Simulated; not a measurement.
# Li2B2H8, r2SCAN: a self-consistent calculation at fixed positions

Program: an electronic-structure code (development build), plane waves with its own PAW datasets. The cell is strained, with displaced atoms. It was generated, and needn't be a real material.

## Input

Lengths are in Å, energies in eV and positions fractional. Keys for the starting density, mixing and convergence are left out.

```yaml
crystal:
  lattice:
    - [2.155829, 3.836675, -0.062314]
    - [-2.065149, 3.784321, -0.111168]
    - [0.079526, -0.163044, 6.980097]
  atoms:
    - { symbol: Li, position: [0.338197, 0.32094, 0.000761] }
    - { symbol: Li, position: [0.704007, 0.675536, 0.504976] }
    - { symbol: B, position: [0.344782, 0.340337, 0.573821] }
    - { symbol: B, position: [0.651222, 0.697812, 0.077468] }
    - { symbol: H, position: [0.35388, 0.313777, 0.422847] }
    - { symbol: H, position: [0.66477, 0.668015, 0.919966] }
    - { symbol: H, position: [0.219746, 0.205925, 0.639003] }
    - { symbol: H, position: [0.810721, 0.396112, 0.125761] }
    - { symbol: H, position: [0.627837, 0.180543, 0.635903] }
    - { symbol: H, position: [0.789298, 0.775363, 0.122626] }
    - { symbol: H, position: [0.193712, 0.598856, 0.628742] }
    - { symbol: H, position: [0.409154, 0.781579, 0.130662] }
kpoints:
  mp_grid: { grid: [5, 5, 3], shift: [0.5, 0.5, 0.0] }
magnetization:
  spin_polarized: false
scf:
  occupations: { method: fermi_dirac }
  lower_state_search: "off"
hamiltonian:
  pseudopotentials: { kind: paw }
  xc: r2scan
basis:
  ecutwfc: 500
```

## Result

- Free energy: -850.1034 eV per cell, -70.8419 eV per atom (its zero depends on the PAW datasets)
- Energy extrapolated to zero smearing: -850.1034 eV per cell
- Valence electrons: 20
- k-points at the start of the run: 38
- Spin: not polarised

Electrons near each atom are the smooth valence density's integral over a sphere (radii in Å: Li 1.40, B 1.15, H 0.66). The spheres may overlap, only waves up to 11 Å⁻¹ are summed, and the values aren't ionic charges.

| Atom | Electrons |
|---|---|
| Li 1 | 2.32 |
| Li 2 | 2.35 |
| B 3 | 4.31 |
| B 4 | 4.50 |
| H 5 | 0.91 |
| H 6 | 0.86 |
| H 7 | 0.86 |
| H 8 | 0.81 |
| H 9 | 0.83 |
| H 10 | 1.09 |
| H 11 | 0.96 |
| H 12 | 0.96 |

Long-wave Fourier components of the smooth valence density, as its integral over the cell times exp(-iG·r), in electrons:

| h k l | d, Å | Re | Im |
|---|---|---|---|
| 0 0 1 | 6.973 | 0.08 | 0.13 |
| 1 1 0 | 3.807 | -5.78 | 0.43 |
| 1 0 0 | 3.730 | -5.08 | 0.39 |
| 0 1 0 | 3.652 | -4.46 | 0.21 |
| 0 0 2 | 3.487 | 6.56 | -6.65 |
| 1 1 -1 | 3.409 | 2.38 | -2.87 |
| 0 1 -1 | 3.294 | -2.03 | 2.10 |
| 1 0 -1 | 3.292 | -2.51 | 1.66 |
| 1 0 1 | 3.287 | 1.57 | 1.85 |
| 1 1 1 | 3.278 | -2.31 | -2.48 |
| 0 1 1 | 3.179 | 2.30 | 1.86 |
| 1 1 -2 | 2.633 | -3.19 | -0.59 |
| 0 1 -2 | 2.578 | -2.76 | -0.67 |
| 1 0 -2 | 2.549 | -2.62 | -0.54 |

This state isn't known to be the ground state.
